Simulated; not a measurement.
# Sr2Se2, r2SCAN: a self-consistent calculation at fixed positions

Program: an electronic-structure code (development build), plane waves with its own PAW datasets. The cell is a crystal's, with a point defect. It was generated, and needn't be a real material.

## Input

Lengths are in Å, energies in eV and positions fractional. Keys for the starting density, mixing and convergence are left out.

```yaml
crystal:
  lattice:
    - [-3.22712, -0.000563, 3.239458]
    - [3.170273, 0.019169, 3.182611]
    - [0.019733, 6.30466, 0.018606]
  atoms:
    - { symbol: Sr, position: [0.999823, 0.017818, 0.001114] }
    - { symbol: Se, position: [0.49353, 0.485424, 0.48686] }
    - { symbol: Se, position: [0.976855, 0.007174, 0.504363] }
    - { symbol: Sr, position: [0.505841, 0.506307, 0.992602] }
kpoints:
  mp_grid: { grid: [4, 4, 3], shift: [0.0, 0.0, 0.0] }
magnetization:
  spin_polarized: false
scf:
  occupations: { method: fermi_dirac }
  lower_state_search: "off"
hamiltonian:
  pseudopotentials: { kind: paw }
  xc: r2scan
basis:
  ecutwfc: 500
```

## Result

- Free energy: -18066.4384 eV per cell, -4516.6096 eV per atom (its zero depends on the PAW datasets)
- Energy extrapolated to zero smearing: -18066.3810 eV per cell
- Valence electrons: 52
- k-points at the start of the run: 26
- Spin: not polarised

Electrons near each atom are the smooth valence density's integral over a sphere (radii in Å: Sr 1.40, Se 1.40). The spheres may overlap, only waves up to 11 Å⁻¹ are summed, and the values aren't ionic charges.

| Atom | Electrons |
|---|---|
| Sr 1 | 8.14 |
| Se 2 | 14.77 |
| Se 3 | 14.77 |
| Sr 4 | 8.14 |

Long-wave Fourier components of the smooth valence density, as its integral over the cell times exp(-iG·r), in electrons:

| h k l | d, Å | Re | Im |
|---|---|---|---|
| 0 0 1 | 6.304 | -13.2 | -0.49 |
| 1 0 0 | 4.572 | -0.12 | 1.64 |
| 0 1 0 | 4.492 | 0.01 | -2.28 |
| 1 0 -1 | 3.702 | 0.19 | -2.10 |
| 0 1 1 | 3.673 | -0.19 | 2.29 |
| 0 1 -1 | 3.644 | -0.01 | 0.20 |
| 1 1 0 | 3.211 | 32.3 | 1.74 |
| 1 -1 0 | 3.198 | 32.2 | 2.13 |
| 0 0 2 | 3.152 | 32.0 | 1.61 |
| 1 1 1 | 2.868 | -12.2 | -3.63 |
| 1 -1 -1 | 2.860 | -12.2 | -0.55 |
| 1 1 -1 | 2.854 | -12.4 | -2.81 |
| 1 -1 1 | 2.845 | -12.3 | -1.37 |
| 1 0 -2 | 2.596 | -0.08 | 3.68 |

This state isn't known to be the ground state.
